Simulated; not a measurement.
# Ba6N4Nb4, PBE: a self-consistent calculation at fixed positions

Program: an electronic-structure code (development build), plane waves with its own PAW datasets. The cell is disordered. It was generated, and needn't be a real material.

## Input

Lengths are in Å, energies in eV and positions fractional. Keys for the starting density, mixing and convergence are left out.

```yaml
crystal:
  lattice:
    - [7.380715, 0.629882, -1.15643]
    - [1.00939, 6.73763, -1.111303]
    - [-1.306464, 1.591904, 7.471328]
  atoms:
    - { symbol: Ba, position: [0.446873, 0.406851, 0.589131] }
    - { symbol: Ba, position: [0.780082, 0.29898, 0.012069] }
    - { symbol: "N", position: [0.573717, 0.680512, 0.995262] }
    - { symbol: "N", position: [0.344673, 0.961621, 0.027154] }
    - { symbol: "N", position: [0.778332, 0.5005, 0.627496] }
    - { symbol: "N", position: [0.704624, 0.460095, 0.38882] }
    - { symbol: Nb, position: [0.785517, 0.113156, 0.466831] }
    - { symbol: Nb, position: [0.89349, 0.675498, 0.364468] }
    - { symbol: Nb, position: [0.897006, 0.712213, 0.994661] }
    - { symbol: Nb, position: [0.598914, 0.835456, 0.576916] }
    - { symbol: Ba, position: [0.140977, 0.782758, 0.738161] }
    - { symbol: Ba, position: [0.128835, 0.277264, 0.783391] }
    - { symbol: Ba, position: [0.161602, 0.975953, 0.33029] }
    - { symbol: Ba, position: [0.368503, 0.497064, 0.140934] }
kpoints:
  mp_grid: { grid: [3, 3, 3], shift: [0.5, 0.5, 0.5] }
magnetization:
  spin_polarized: false
scf:
  occupations: { method: fermi_dirac }
  lower_state_search: "off"
hamiltonian:
  pseudopotentials: { kind: paw }
  xc: pbe
basis:
  ecutwfc: 420
```

## Result

- Free energy: -55427.7791 eV per cell, -3959.1271 eV per atom (its zero depends on the PAW datasets)
- Energy extrapolated to zero smearing: -55427.4820 eV per cell
- Valence electrons: 132
- k-points at the start of the run: 14
- Spin: not polarised

Electrons near each atom are the smooth valence density's integral over a sphere (radii in Å: Ba 1.40, N 1.02, Nb 1.40). The spheres may overlap, only waves up to 11 Å⁻¹ are summed, and the values aren't ionic charges.

| Atom | Electrons |
|---|---|
| Ba 1 | 7.51 |
| Ba 2 | 7.46 |
| N 3 | 4.40 |
| N 4 | 4.35 |
| N 5 | 4.60 |
| N 6 | 4.62 |
| Nb 7 | 11.21 |
| Nb 8 | 11.08 |
| Nb 9 | 11.13 |
| Nb 10 | 11.10 |
| Ba 11 | 7.56 |
| Ba 12 | 7.52 |
| Ba 13 | 7.50 |
| Ba 14 | 7.49 |

Long-wave Fourier components of the smooth valence density, as its integral over the cell times exp(-iG·r), in electrons:

| h k l | d, Å | Re | Im |
|---|---|---|---|
| 0 0 1 | 7.360 | -11.4 | 0.66 |
| 1 0 0 | 6.894 | 7.22 | 19.5 |
| 0 1 0 | 6.647 | -8.45 | 16.9 |
| 1 0 -1 | 6.066 | -0.90 | -11.3 |
| 1 1 0 | 5.596 | 0.89 | -2.37 |
| 0 1 1 | 5.207 | -5.30 | 2.82 |
| 1 1 -1 | 4.863 | -6.24 | 1.31 |
| 0 1 -1 | 4.698 | -9.70 | 3.30 |
| 1 0 1 | 4.393 | 8.69 | -15.8 |
| 1 -1 0 | 4.248 | 7.08 | -11.5 |
| 1 -1 -1 | 4.176 | 8.71 | -4.08 |
| 1 1 1 | 4.135 | 0.18 | -9.11 |
| 1 0 -2 | 3.773 | -4.64 | 5.20 |
| 0 0 2 | 3.680 | 21.6 | -0.35 |

This state isn't known to be the ground state.
